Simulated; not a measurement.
# Mn2Ti2O6, a composed functional: a self-consistent calculation at fixed positions

Program: an electronic-structure code (development build), plane waves with its own PAW datasets. The cell matches entry 9005866 of the Crystallography Open Database, at 1.035 times its volume per atom.

## Input

Lengths are in Å, energies in eV and positions fractional. Keys for the starting density, mixing and convergence are left out.

```yaml
crystal:
  lattice:
    - [2.632527, 4.559669, 0.0]
    - [-2.632527, 4.559669, 0.0]
    - [-2.632527, 1.519886, 4.61936]
  atoms:
    - { symbol: Mn, position: [0.27616, 0.44768, 0.82848] }
    - { symbol: Mn, position: [0.77616, 0.44768, 0.32848] }
    - { symbol: Ti, position: [0.0, 0.0, 0.0] }
    - { symbol: Ti, position: [0.5, 0.0, 0.5] }
    - { symbol: O, position: [0.1235, 0.1558, 0.1902] }
    - { symbol: O, position: [0.7207, 0.9333, 0.1902] }
    - { symbol: O, position: [0.346, 0.5305, 0.1902] }
    - { symbol: O, position: [0.2207, 0.1558, 0.6902] }
    - { symbol: O, position: [0.846, 0.9333, 0.6902] }
    - { symbol: O, position: [0.6235, 0.5305, 0.6902] }
kpoints:
  mp_grid: { grid: [4, 5, 4], shift: [0.0, 0.0, 0.5] }
magnetization:
  spin_polarized: false
scf:
  occupations: { method: fermi_dirac }
  lower_state_search: "off"
hamiltonian:
  pseudopotentials: { kind: paw }
  xc: { exchange: r2scan, correlation: pbesol }
basis:
  ecutwfc: 500
```

## Result

- Free energy: -16256.8674 eV per cell, -1625.6867 eV per atom (its zero depends on the PAW datasets)
- Energy extrapolated to zero smearing: -16256.6973 eV per cell
- Valence electrons: 90
- k-points at the start of the run: 40
- Spin: not polarised

Electrons near each atom are the smooth valence density's integral over a sphere (radii in Å: Mn 1.40, Ti 1.40, O 0.95). The spheres may overlap, only waves up to 11 Å⁻¹ are summed, and the values aren't ionic charges.

| Atom | Electrons |
|---|---|
| Mn 1 | 14.14 |
| Mn 2 | 14.14 |
| Ti 3 | 11.74 |
| Ti 4 | 11.74 |
| O 5 | 5.75 |
| O 6 | 5.75 |
| O 7 | 5.75 |
| O 8 | 5.75 |
| O 9 | 5.75 |
| O 10 | 5.75 |

Long-wave Fourier components of the smooth valence density, as its integral over the cell times exp(-iG·r), in electrons:

| h k l | d, Å | Re | Im |
|---|---|---|---|
| 1 1 1 | 3.809 | -0.35 | 9.83 |
| 0 1 0 | 3.809 | -0.35 | -9.83 |
| 1 0 -1 | 3.809 | -0.35 | -9.83 |
| 0 1 2 | 2.759 | 24.4 | -13.5 |
| 1 0 1 | 2.759 | 24.4 | -13.5 |
| 1 1 -1 | 2.759 | 24.4 | 13.5 |
| 1 -1 -1 | 2.632 | 20.7 | 0.00 |
| 2 1 0 | 2.632 | 20.7 | 0.00 |
| 1 2 1 | 2.632 | 20.7 | 0.00 |
| 0 0 2 | 2.310 | -14.2 | -0.51 |
| 1 2 0 | 2.287 | -15.1 | 5.96 |
| 1 2 2 | 2.287 | 15.1 | 5.96 |
| 1 -1 0 | 2.287 | 15.1 | 5.96 |
| 1 -1 -2 | 2.287 | -15.1 | 5.96 |

This state isn't known to be the ground state.
